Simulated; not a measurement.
# Te2Er6Fe, BLYP: a self-consistent calculation at fixed positions

Program: an electronic-structure code (development build), plane waves with its own PAW datasets. The cell is a known structure type with other elements put in, at an estimated volume. It was generated, and needn't be a real material.

## Input

Lengths are in Å, energies in eV and positions fractional. Keys for the starting density, mixing and convergence are left out.

```yaml
crystal:
  lattice:
    - [8.225893, 0.0, 0.0]
    - [-4.112947, 7.123837, 0.0]
    - [0.0, 0.0, 4.005778]
  atoms:
    - { symbol: Te, position: [0.3333, 0.6667, 0.0] }
    - { symbol: Te, position: [0.6667, 0.3333, 0.0] }
    - { symbol: Er, position: [0.6011, 0.0, 0.5] }
    - { symbol: Er, position: [0.3989, 0.3989, 0.5] }
    - { symbol: Er, position: [0.0, 0.6011, 0.5] }
    - { symbol: Fe, position: [0.0, 0.0, 0.5] }
    - { symbol: Er, position: [0.2385, 0.0, 0.0] }
    - { symbol: Er, position: [0.7615, 0.7615, 0.0] }
    - { symbol: Er, position: [0.0, 0.2385, 0.0] }
kpoints:
  mp_grid: { grid: [3, 3, 5], shift: [0.0, 0.0, 0.0] }
magnetization:
  spin_polarized: false
scf:
  occupations: { method: methfessel_paxton, width: 0.0664 }
  lower_state_search: "off"
hamiltonian:
  pseudopotentials: { kind: paw }
  xc: blyp
basis:
  ecutwfc: 420
```

## Result

- Free energy: -91138.5333 eV per cell, -10126.5037 eV per atom (its zero depends on the PAW datasets)
- Energy extrapolated to zero smearing: -91138.5228 eV per cell
- Valence electrons: 180
- k-points at the start of the run: 12
- Spin: not polarised

Electrons near each atom are the smooth valence density's integral over a sphere (radii in Å: Te 1.40, Er 1.40, Fe 1.40). The spheres may overlap, only waves up to 11 Å⁻¹ are summed, and the values aren't ionic charges.

| Atom | Electrons |
|---|---|
| Te 1 | 14.32 |
| Te 2 | 14.32 |
| Er 3 | 20.06 |
| Er 4 | 20.06 |
| Er 5 | 20.06 |
| Fe 6 | 15.65 |
| Er 7 | 20.14 |
| Er 8 | 20.14 |
| Er 9 | 20.14 |

Long-wave Fourier components of the smooth valence density, as its integral over the cell times exp(-iG·r), in electrons:

| h k l | d, Å | Re | Im |
|---|---|---|---|
| 0 1 0 | 7.124 | 11.6 | 0.00 |
| 1 0 0 | 7.124 | 11.6 | 0.00 |
| 1 -1 0 | 7.124 | 11.5 | 0.00 |
| 1 1 0 | 4.113 | -0.17 | 5.02 |
| 1 -2 0 | 4.113 | -0.17 | 5.03 |
| 2 -1 0 | 4.113 | -0.17 | -5.03 |
| 0 0 1 | 4.006 | 9.99 | 0.00 |
| 0 2 0 | 3.562 | 11.6 | 0.00 |
| 2 0 0 | 3.562 | 11.6 | 0.00 |
| 2 -2 0 | 3.562 | 11.6 | 0.00 |
| 0 1 1 | 3.492 | 4.80 | 0.00 |
| 0 1 -1 | 3.492 | 4.80 | 0.00 |
| 1 0 1 | 3.492 | 4.80 | 0.00 |
| 1 0 -1 | 3.492 | 4.80 | 0.00 |

This state isn't known to be the ground state.
